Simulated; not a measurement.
# Br2Ba2H2, a composed functional: a self-consistent calculation at fixed positions

Program: an electronic-structure code (development build), plane waves with its own PAW datasets. The cell is strained, with displaced atoms. It was generated, and needn't be a real material.

## Input

Lengths are in Å, energies in eV and positions fractional. Keys for the starting density, mixing and convergence are left out.

```yaml
crystal:
  lattice:
    - [4.538963, -0.022182, 0.010465]
    - [-0.022182, 4.515245, -0.005358]
    - [0.017064, -0.008737, 7.324494]
  atoms:
    - { symbol: Br, position: [0.353686, 0.36795, 0.692668] }
    - { symbol: Br, position: [0.716382, 0.79312, 0.373247] }
    - { symbol: Ba, position: [0.2969, 0.21852, 0.223753] }
    - { symbol: Ba, position: [0.754166, 0.71723, 0.766325] }
    - { symbol: H, position: [0.759694, 0.234305, 0.936681] }
    - { symbol: H, position: [0.273501, 0.760956, 0.027608] }
kpoints:
  mp_grid: { grid: [2, 2, 2], shift: [0, 0, 0] }
magnetization:
  spin_polarized: false
scf:
  occupations: { method: gaussian, width: 0.0918 }
hamiltonian:
  pseudopotentials: { kind: paw }
  xc: { exchange: pbe, correlation: pbe, exx: { coeff: 0.312 } }
basis:
  ecutwfc: 420
```

## Result

The hybrid ran on the mesh above. Its free energy and density were then corrected to a 4×4×3 mesh, by adding the change that a PBE run showed between the two meshes.

- Free energy: -17517.5605 eV per cell, -2919.5934 eV per atom (its zero depends on the PAW datasets)
- Valence electrons: 36
- k-points at the start of the run: 8
- Spin: not polarised

Electrons near each atom are the smooth valence density's integral over a sphere (radii in Å: Br 1.40, Ba 1.40, H 0.66). The spheres may overlap, only waves up to 11 Å⁻¹ are summed, and the values aren't ionic charges.

| Atom | Electrons |
|---|---|
| Br 1 | 6.35 |
| Br 2 | 6.22 |
| Ba 3 | 7.33 |
| Ba 4 | 7.55 |
| H 5 | 0.63 |
| H 6 | 0.63 |

Long-wave Fourier components of the smooth valence density, as the integral over the cell of the density times exp(-iG·r), in electrons:

| h k l | d, Å | Re | Im |
|---|---|---|---|
| 0 0 1 | 7.324 | -2.19 | 1.74 |
| 1 0 0 | 4.539 | -5.61 | 1.21 |
| 0 1 0 | 4.515 | -1.86 | 1.20 |
| 1 0 1 | 3.866 | -2.93 | -2.11 |
| 1 0 -1 | 3.850 | 5.45 | -1.87 |
| 0 1 -1 | 3.848 | 3.79 | 3.46 |
| 0 1 1 | 3.840 | -2.88 | -7.34 |
| 0 0 2 | 3.662 | -10.4 | 1.07 |
| 1 -1 0 | 3.217 | 11.7 | -0.63 |
| 1 1 0 | 3.185 | -9.60 | 2.96 |
| 1 -1 1 | 2.951 | -3.66 | -0.07 |
| 1 -1 -1 | 2.940 | -3.42 | -2.22 |
| 1 1 1 | 2.923 | 1.25 | 0.43 |
| 1 1 -1 | 2.919 | 4.40 | -2.97 |

This state isn't known to be the ground state.
